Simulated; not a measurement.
# Rh3Pa, PBE: a self-consistent calculation at fixed positions

Program: an electronic-structure code (development build), plane waves with its own PAW datasets. The cell matches entry 1523566 of the Crystallography Open Database, at 0.981 times its volume per atom.

## Input

Lengths are in Å, energies in eV and positions fractional. Keys for the starting density, mixing and convergence are left out.

```yaml
crystal:
  lattice:
    - [4.011783, 0.0, 0.0]
    - [0.0, 4.011783, 0.0]
    - [0.0, 0.0, 4.011783]
  atoms:
    - { symbol: Rh, position: [0.0, 0.5, 0.5] }
    - { symbol: Rh, position: [0.5, 0.0, 0.5] }
    - { symbol: Rh, position: [0.5, 0.5, 0.0] }
    - { symbol: Pa, position: [0.0, 0.0, 0.0] }
kpoints:
  mp_grid: { grid: [5, 5, 5], shift: [0.0, 0.0, 0.0] }
magnetization:
  spin_polarized: false
scf:
  occupations: { method: fermi_dirac }
  lower_state_search: "off"
hamiltonian:
  pseudopotentials: { kind: paw }
  xc: pbe
basis:
  ecutwfc: 420
```

## Result

- Free energy: -32860.0182 eV per cell, -8215.0046 eV per atom (its zero depends on the PAW datasets)
- Energy extrapolated to zero smearing: -32859.9570 eV per cell
- Valence electrons: 64
- k-points at the start of the run: 10
- Spin: not polarised

Electrons near each atom are the smooth valence density's integral over a sphere (radii in Å: Rh 1.40, Pa 1.40). The spheres may overlap, only waves up to 11 Å⁻¹ are summed, and the values aren't ionic charges.

| Atom | Electrons |
|---|---|
| Rh 1 | 16.46 |
| Rh 2 | 16.46 |
| Rh 3 | 16.46 |
| Pa 4 | 10.00 |

Long-wave Fourier components of the smooth valence density, as its integral over the cell times exp(-iG·r), in electrons:

| h k l | d, Å | Re | Im |
|---|---|---|---|
| 0 0 1 | 4.012 | -5.85 | 0.00 |
| 0 1 0 | 4.012 | -5.85 | 0.00 |
| 1 0 0 | 4.012 | -5.85 | 0.00 |
| 0 1 1 | 2.837 | -6.00 | 0.00 |
| 0 1 -1 | 2.837 | -6.00 | 0.00 |
| 1 0 1 | 2.837 | -6.00 | 0.00 |
| 1 0 -1 | 2.837 | -6.00 | 0.00 |
| 1 1 0 | 2.837 | -6.00 | 0.00 |
| 1 -1 0 | 2.837 | -6.00 | 0.00 |
| 1 1 1 | 2.316 | 27.0 | 0.00 |
| 1 1 -1 | 2.316 | 27.0 | 0.00 |
| 1 -1 1 | 2.316 | 27.0 | 0.00 |
| 1 -1 -1 | 2.316 | 27.0 | 0.00 |
| 0 0 2 | 2.006 | 21.6 | 0.00 |

This state isn't known to be the ground state.
